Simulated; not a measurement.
# Sc2H4, r2SCAN: a self-consistent calculation at fixed positions

Program: an electronic-structure code (development build), plane waves with its own PAW datasets. The cell is strained, with displaced atoms. It was generated, and needn't be a real material.

## Input

Lengths are in Å, energies in eV and positions fractional. Keys for the starting density, mixing and convergence are left out.

```yaml
crystal:
  lattice:
    - [-2.5763, 5.046066, 2.536446]
    - [2.420089, 0.022443, 2.335349]
    - [2.467361, 2.480978, -0.024829]
  atoms:
    - { symbol: Sc, position: [0.99689, 0.004616, 0.013232] }
    - { symbol: Sc, position: [0.492903, 0.491408, 0.013362] }
    - { symbol: H, position: [0.124401, 0.364255, 0.261503] }
    - { symbol: H, position: [0.632245, 0.868728, 0.254454] }
    - { symbol: H, position: [0.383986, 0.14356, 0.730173] }
    - { symbol: H, position: [0.876819, 0.632269, 0.752962] }
kpoints:
  mp_grid: { grid: [3, 6, 6], shift: [0.5, 0.0, 0.0] }
magnetization:
  spin_polarized: false
scf:
  occupations: { method: gaussian, width: 0.1207 }
  lower_state_search: "off"
hamiltonian:
  pseudopotentials: { kind: paw }
  xc: r2scan
basis:
  ecutwfc: 500
```

## Result

- Free energy: -4349.2703 eV per cell, -724.8784 eV per atom (its zero depends on the PAW datasets)
- Energy extrapolated to zero smearing: -4349.2662 eV per cell
- Valence electrons: 26
- k-points at the start of the run: 56
- Spin: not polarised

Electrons near each atom are the smooth valence density's integral over a sphere (radii in Å: Sc 1.40, H 0.66). The spheres may overlap, only waves up to 11 Å⁻¹ are summed, and the values aren't ionic charges.

| Atom | Electrons |
|---|---|
| Sc 1 | 9.50 |
| Sc 2 | 9.50 |
| H 3 | 0.70 |
| H 4 | 0.69 |
| H 5 | 0.70 |
| H 6 | 0.70 |

Long-wave Fourier components of the smooth valence density, as its integral over the cell times exp(-iG·r), in electrons:

| h k l | d, Å | Re | Im |
|---|---|---|---|
| 1 0 0 | 5.856 | 0.01 | -0.17 |
| 1 0 1 | 2.976 | 0.05 | -0.09 |
| 0 1 1 | 2.941 | -0.07 | -0.47 |
| 2 0 0 | 2.928 | 12.3 | 0.79 |
| 0 1 0 | 2.849 | -0.02 | -0.54 |
| 0 0 1 | 2.845 | 11.7 | -1.00 |
| 1 1 1 | 2.806 | 11.7 | -0.46 |
| 1 -1 0 | 2.770 | 11.8 | 0.22 |
| 2 0 1 | 2.495 | 8.06 | -0.06 |
| 1 -1 -1 | 2.480 | 7.96 | 1.14 |
| 1 1 0 | 2.395 | 7.73 | 0.57 |
| 1 0 -1 | 2.279 | 0.06 | -0.01 |
| 2 -1 0 | 2.260 | -0.03 | 0.19 |
| 2 1 1 | 2.255 | -0.03 | -0.57 |

This state isn't known to be the ground state.
